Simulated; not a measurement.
# S2O8Co2, r2SCAN: a self-consistent calculation at fixed positions

Program: an electronic-structure code (development build), plane waves with its own PAW datasets. The cell matches entry 2310569 of the Crystallography Open Database, at 1.034 times its volume per atom.

## Input

Lengths are in Å, energies in eV and positions fractional. Keys for the starting density, mixing and convergence are left out.

```yaml
crystal:
  lattice:
    - [8.767074, 0.0, 0.0]
    - [0.0, 6.775017, 0.0]
    - [-0.535408, 0.0, 4.773252]
  atoms:
    - { symbol: S, position: [0.32, 0.25, 0.98] }
    - { symbol: S, position: [0.68, 0.75, 0.02] }
    - { symbol: O, position: [0.38, 0.25, 0.71] }
    - { symbol: O, position: [0.62, 0.75, 0.29] }
    - { symbol: Co, position: [0.0, 0.0, 0.0] }
    - { symbol: Co, position: [0.0, 0.5, 0.0] }
    - { symbol: O, position: [0.15, 0.25, 0.92] }
    - { symbol: O, position: [0.85, 0.75, 0.08] }
    - { symbol: O, position: [0.38, 0.07, 0.12] }
    - { symbol: O, position: [0.62, 0.57, 0.88] }
    - { symbol: O, position: [0.62, 0.93, 0.88] }
    - { symbol: O, position: [0.38, 0.43, 0.12] }
kpoints:
  mp_grid: { grid: [2, 3, 4], shift: [0.5, 0.5, 0.5] }
magnetization:
  spin_polarized: false
scf:
  occupations: { method: fermi_dirac }
  lower_state_search: "off"
hamiltonian:
  pseudopotentials: { kind: paw }
  xc: r2scan
basis:
  ecutwfc: 500
```

## Result

- Free energy: -16603.2064 eV per cell, -1383.6005 eV per atom (its zero depends on the PAW datasets)
- Energy extrapolated to zero smearing: -16602.8608 eV per cell
- Valence electrons: 94
- k-points at the start of the run: 8
- Spin: not polarised

Electrons near each atom are the smooth valence density's integral over a sphere (radii in Å: S 1.32, O 0.95, Co 1.39). The spheres may overlap, only waves up to 11 Å⁻¹ are summed, and the values aren't ionic charges.

| Atom | Electrons |
|---|---|
| S 1 | 10.40 |
| S 2 | 10.40 |
| O 3 | 5.86 |
| O 4 | 5.86 |
| Co 5 | 15.77 |
| Co 6 | 15.77 |
| O 7 | 5.93 |
| O 8 | 5.93 |
| O 9 | 5.85 |
| O 10 | 5.85 |
| O 11 | 5.85 |
| O 12 | 5.85 |

Long-wave Fourier components of the smooth valence density, as the integral over the cell of the density times exp(-iG·r), in electrons:

| h k l | d, Å | Re | Im |
|---|---|---|---|
| 1 0 0 | 8.712 | 8.64 | 0.00 |
| 1 1 0 | 5.348 | -30.6 | 0.00 |
| 1 -1 0 | 5.348 | 30.6 | 0.00 |
| 0 0 1 | 4.773 | 59.4 | 0.00 |
| 1 0 -1 | 4.398 | 19.9 | 0.00 |
| 2 0 0 | 4.356 | 22.8 | 0.00 |
| 1 0 1 | 4.002 | 23.5 | 0.00 |
| 0 1 1 | 3.902 | 9.63 | 0.00 |
| 0 1 -1 | 3.902 | -9.63 | 0.00 |
| 1 1 -1 | 3.689 | -14.6 | 0.00 |
| 1 -1 -1 | 3.689 | 14.6 | 0.00 |
| 2 1 0 | 3.664 | 13.2 | 0.00 |
| 2 -1 0 | 3.664 | -13.2 | 0.00 |
| 1 1 1 | 3.446 | -14.4 | 0.00 |

This state isn't known to be the ground state. Spin polarisation was switched off, and a magnetic state may lie much lower.
